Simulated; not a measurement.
# Sn2Br6Ga, r2SCAN: a self-consistent calculation at fixed positions

Program: an electronic-structure code (development build), plane waves with its own PAW datasets. The cell is a crystal's, with a point defect. It was generated, and needn't be a real material.

## Input

Lengths are in Å, energies in eV and positions fractional. Keys for the starting density, mixing and convergence are left out.

```yaml
crystal:
  lattice:
    - [6.681759, 0.038572, -0.01003]
    - [3.307099, -5.922596, -0.048149]
    - [2.179479, -0.033953, -6.336738]
  atoms:
    - { symbol: Sn, position: [0.199433, 0.652142, 0.985145] }
    - { symbol: Sn, position: [0.873886, 0.333884, 0.993738] }
    - { symbol: Br, position: [0.219297, 0.005787, 0.780474] }
    - { symbol: Br, position: [0.759479, 0.00272, 0.219934] }
    - { symbol: Br, position: [0.957926, 0.620872, 0.752691] }
    - { symbol: Br, position: [0.409246, 0.647914, 0.246971] }
    - { symbol: Br, position: [0.070192, 0.334766, 0.251745] }
    - { symbol: Br, position: [0.551716, 0.366699, 0.756851] }
    - { symbol: Ga, position: [0.630396, 0.011552, 0.630951] }
kpoints:
  mp_grid: { grid: [3, 3, 3], shift: [0.0, 0.0, 0.5] }
magnetization:
  spin_polarized: false
scf:
  occupations: { method: fermi_dirac }
  lower_state_search: "off"
hamiltonian:
  pseudopotentials: { kind: paw }
  xc: r2scan
total_charge: -2
basis:
  ecutwfc: 500
```

## Result

- Free energy: -32611.9152 eV per cell, -3623.5461 eV per atom (its zero depends on the PAW datasets)
- Energy extrapolated to zero smearing: -32611.8541 eV per cell
- Valence electrons: 85
- k-points at the start of the run: 14
- Spin: not polarised

Electrons near each atom are the smooth valence density's integral over a sphere (radii in Å: Sn 1.40, Br 1.40, Ga 1.40). The spheres may overlap, only waves up to 11 Å⁻¹ are summed, and the values aren't ionic charges.

| Atom | Electrons |
|---|---|
| Sn 1 | 12.56 |
| Sn 2 | 12.55 |
| Br 3 | 6.38 |
| Br 4 | 6.27 |
| Br 5 | 6.37 |
| Br 6 | 6.25 |
| Br 7 | 6.28 |
| Br 8 | 6.38 |
| Ga 9 | 12.07 |

Long-wave Fourier components of the smooth valence density, as its integral over the cell times exp(-iG·r), in electrons:

| h k l | d, Å | Re | Im |
|---|---|---|---|
| 0 0 1 | 6.333 | 18.5 | 10.0 |
| 0 1 0 | 5.941 | -3.96 | -2.28 |
| 1 0 0 | 5.612 | 5.73 | 3.69 |
| 1 1 0 | 5.540 | 4.57 | 7.43 |
| 1 0 1 | 4.955 | 13.0 | -12.4 |
| 1 1 1 | 4.952 | 8.30 | -12.1 |
| 0 1 1 | 4.365 | -16.8 | 5.67 |
| 0 1 -1 | 4.302 | -17.1 | -5.71 |
| 1 0 -1 | 3.711 | 17.6 | -2.99 |
| 1 1 -1 | 3.670 | 18.6 | -2.52 |
| 1 -1 0 | 3.379 | -23.9 | 12.3 |
| 1 2 0 | 3.332 | -23.0 | 10.5 |
| 2 1 1 | 3.287 | 22.9 | -0.27 |
| 1 -1 1 | 3.205 | 1.67 | -5.80 |

This state isn't known to be the ground state.
